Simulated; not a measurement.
# Cr3Cd2As4, r2SCAN: a self-consistent calculation at fixed positions

Program: an electronic-structure code (development build), plane waves with its own PAW datasets. The cell is a known structure type with other elements put in, at an estimated volume. It was generated, and needn't be a real material.

## Input

Lengths are in Å, energies in eV and positions fractional. Keys for the starting density, mixing and convergence are left out.

```yaml
crystal:
  lattice:
    - [0.0, 4.052949, 0.0]
    - [7.515936, -2.026475, 0.0]
    - [2.439132, 0.0, -5.943663]
  atoms:
    - { symbol: Cr, position: [0.14204, 0.28408, 0.42266] }
    - { symbol: Cr, position: [0.85796, 0.71592, 0.57734] }
    - { symbol: Cr, position: [0.0, 0.0, 0.0] }
    - { symbol: Cd, position: [0.33048, 0.66096, 0.97133] }
    - { symbol: Cd, position: [0.66952, 0.33904, 0.02867] }
    - { symbol: As, position: [0.20742, 0.41484, 0.80824] }
    - { symbol: As, position: [0.79258, 0.58516, 0.19176] }
    - { symbol: As, position: [0.49436, 0.98872, 0.67463] }
    - { symbol: As, position: [0.50564, 0.01128, 0.32537] }
kpoints:
  mp_grid: { grid: [5, 3, 3], shift: [0.0, 0.0, 0.0] }
magnetization:
  spin_polarized: false
scf:
  occupations: { method: tetrahedron }
  lower_state_search: "off"
hamiltonian:
  pseudopotentials: { kind: paw }
  xc: r2scan
basis:
  ecutwfc: 500
```

## Result

- Free energy: -46129.7325 eV per cell, -5125.5258 eV per atom (its zero depends on the PAW datasets)
- Valence electrons: 142
- k-points at the start of the run: 23
- Spin: not polarised

Electrons near each atom are the smooth valence density's integral over a sphere (radii in Å: Cr 1.40, Cd 1.40, As 1.40). The spheres may overlap, only waves up to 11 Å⁻¹ are summed, and the values aren't ionic charges.

| Atom | Electrons |
|---|---|
| Cr 1 | 12.74 |
| Cr 2 | 12.74 |
| Cr 3 | 12.76 |
| Cd 4 | 19.21 |
| Cd 5 | 19.21 |
| As 6 | 14.37 |
| As 7 | 14.37 |
| As 8 | 14.30 |
| As 9 | 14.30 |

Long-wave Fourier components of the smooth valence density, as its integral over the cell times exp(-iG·r), in electrons:

| h k l | d, Å | Re | Im |
|---|---|---|---|
| 0 1 0 | 6.953 | -8.42 | 0.00 |
| 0 0 1 | 5.944 | 22.8 | 0.00 |
| 0 1 1 | 5.715 | -27.1 | 0.00 |
| 1 0 0 | 3.891 | -7.77 | 0.00 |
| 1 -1 0 | 3.891 | -7.77 | 0.00 |
| 0 1 -1 | 3.853 | -14.2 | 0.00 |
| 0 2 1 | 3.669 | -4.45 | 0.00 |
| 0 2 0 | 3.477 | 11.1 | 0.00 |
| 1 0 1 | 3.427 | 14.6 | 0.00 |
| 1 -1 -1 | 3.427 | 14.6 | 0.00 |
| 0 1 2 | 3.208 | 10.2 | 0.00 |
| 1 0 -1 | 3.108 | -19.4 | 0.00 |
| 1 -1 1 | 3.108 | -19.5 | 0.00 |
| 1 -2 0 | 3.051 | -15.0 | 0.00 |

This state isn't known to be the ground state.
